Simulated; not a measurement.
# Re2CuS4, PBE: a self-consistent calculation at fixed positions

Program: an electronic-structure code (development build), plane waves with its own PAW datasets. The cell is a known structure type with other elements put in, then strained and with its atoms displaced. It was generated, and needn't be a real material.

## Input

Lengths are in Å, energies in eV and positions fractional. Keys for the starting density, mixing and convergence are left out.

```yaml
crystal:
  lattice:
    - [0.001854, 5.412821, -0.046438]
    - [5.407805, 0.001854, 0.010427]
    - [2.695083, 2.750746, -5.062475]
  atoms:
    - { symbol: Re, position: [0.496011, 0.505557, 0.000936] }
    - { symbol: Cu, position: [0.994122, 0.00053, 0.004272] }
    - { symbol: Re, position: [0.757769, 0.250316, 0.500124] }
    - { symbol: S, position: [0.381997, 0.418651, 0.736114] }
    - { symbol: S, position: [0.584737, 0.122627, 0.270137] }
    - { symbol: S, position: [0.872951, 0.856357, 0.728025] }
    - { symbol: S, position: [0.142887, 0.604182, 0.274826] }
kpoints:
  mp_grid: { grid: [4, 4, 4], shift: [0.5, 0.0, 0.5] }
magnetization:
  spin_polarized: false
scf:
  occupations: { method: fermi_dirac }
  lower_state_search: "off"
hamiltonian:
  pseudopotentials: { kind: paw }
  xc: pbe
basis:
  ecutwfc: 420
```

## Result

- Free energy: -31969.1605 eV per cell, -4567.0229 eV per atom (its zero depends on the PAW datasets)
- Energy extrapolated to zero smearing: -31969.0764 eV per cell
- Valence electrons: 73
- k-points at the start of the run: 32
- Spin: not polarised

Electrons near each atom are the smooth valence density's integral over a sphere (radii in Å: Re 1.40, Cu 1.40, S 1.32). The spheres may overlap, only waves up to 11 Å⁻¹ are summed, and the values aren't ionic charges.

| Atom | Electrons |
|---|---|
| Re 1 | 14.01 |
| Cu 2 | 18.29 |
| Re 3 | 13.75 |
| S 4 | 5.50 |
| S 5 | 5.50 |
| S 6 | 5.60 |
| S 7 | 5.64 |

Long-wave Fourier components of the smooth valence density, as its integral over the cell times exp(-iG·r), in electrons:

| h k l | d, Å | Re | Im |
|---|---|---|---|
| 0 0 1 | 5.044 | 14.8 | -0.49 |
| 1 0 1 | 4.804 | 3.31 | -10.7 |
| 0 1 0 | 4.774 | 3.88 | -10.3 |
| 0 1 1 | 4.758 | 3.80 | 10.4 |
| 1 0 0 | 4.735 | 4.68 | 10.8 |
| 1 1 1 | 3.827 | 16.1 | 0.36 |
| 1 -1 0 | 3.824 | 16.0 | 2.21 |
| 1 -1 1 | 3.069 | 31.2 | 10.7 |
| 1 1 2 | 3.063 | 31.3 | -11.3 |
| 1 1 0 | 3.035 | 30.9 | 10.3 |
| 1 -1 -1 | 3.026 | 31.5 | -9.11 |
| 1 0 2 | 2.878 | 7.97 | 7.79 |
| 0 1 -1 | 2.861 | 7.40 | 8.57 |
| 0 1 2 | 2.851 | 7.44 | -8.80 |

This state isn't known to be the ground state.
